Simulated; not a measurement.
# HSnGaAl, B3LYP5: a self-consistent calculation at fixed positions

Program: an electronic-structure code (development build), plane waves with its own PAW datasets. The cell is a known structure type with other elements put in, at an estimated volume. It was generated, and needn't be a real material.

## Input

Lengths are in Å, energies in eV and positions fractional. Keys for the starting density, mixing and convergence are left out.

```yaml
crystal:
  lattice:
    - [2.070062, 3.585447, 0.0]
    - [-2.070062, 3.585447, 0.0]
    - [0.0, 0.0, 4.690258]
  atoms:
    - { symbol: H, position: [0.6667, 0.6666, 0.964] }
    - { symbol: Sn, position: [0.3333, 0.3334, 0.4465] }
    - { symbol: Ga, position: [0.6667, 0.6666, 0.6164] }
    - { symbol: Al, position: [0.0, 0.0, 0.0] }
kpoints:
  mp_grid: { grid: [3, 3, 2], shift: [0, 0, 0] }
magnetization:
  spin_polarized: false
scf:
  occupations: { method: gaussian, width: 0.0403 }
hamiltonian:
  pseudopotentials: { kind: paw }
  xc: b3lyp5
basis:
  ecutwfc: 420
```

## Result

The hybrid ran on the mesh above. Its free energy and density were then corrected to a 5×5×4 mesh, by adding the change that a BLYP run showed between the two meshes.

- Free energy: -10375.0625 eV per cell, -2593.7656 eV per atom (its zero depends on the PAW datasets)
- Valence electrons: 31
- k-points at the start of the run: 8
- Spin: not polarised

Electrons near each atom are the smooth valence density's integral over a sphere (radii in Å: H 0.66, Sn 1.40, Ga 1.40, Al 1.40). The spheres may overlap, only waves up to 11 Å⁻¹ are summed, and the values aren't ionic charges.

| Atom | Electrons |
|---|---|
| H 1 | 0.67 |
| Sn 2 | 12.51 |
| Ga 3 | 12.45 |
| Al 4 | 1.70 |

Long-wave Fourier components of the smooth valence density, as its integral over the cell times exp(-iG·r), in electrons:

| h k l | d, Å | Re | Im |
|---|---|---|---|
| 0 0 1 | 4.690 | -16.2 | 3.90 |
| 0 1 0 | 3.586 | -9.25 | 1.22 |
| 1 0 0 | 3.585 | -9.21 | 1.15 |
| 1 1 0 | 3.585 | -9.21 | -1.15 |
| 0 1 1 | 2.849 | -0.51 | -0.47 |
| 0 1 -1 | 2.849 | 14.5 | 3.01 |
| 1 0 1 | 2.849 | -0.51 | -0.51 |
| 1 0 -1 | 2.849 | 14.5 | 2.97 |
| 1 1 1 | 2.849 | 14.5 | -2.97 |
| 1 1 -1 | 2.849 | -0.51 | 0.51 |
| 0 0 2 | 2.345 | 6.43 | -3.60 |
| 1 2 0 | 2.070 | 12.9 | 0.01 |
| 1 -1 0 | 2.070 | 12.9 | -0.01 |
| 2 1 0 | 2.070 | 13.0 | 0.00 |

This state isn't known to be the ground state.
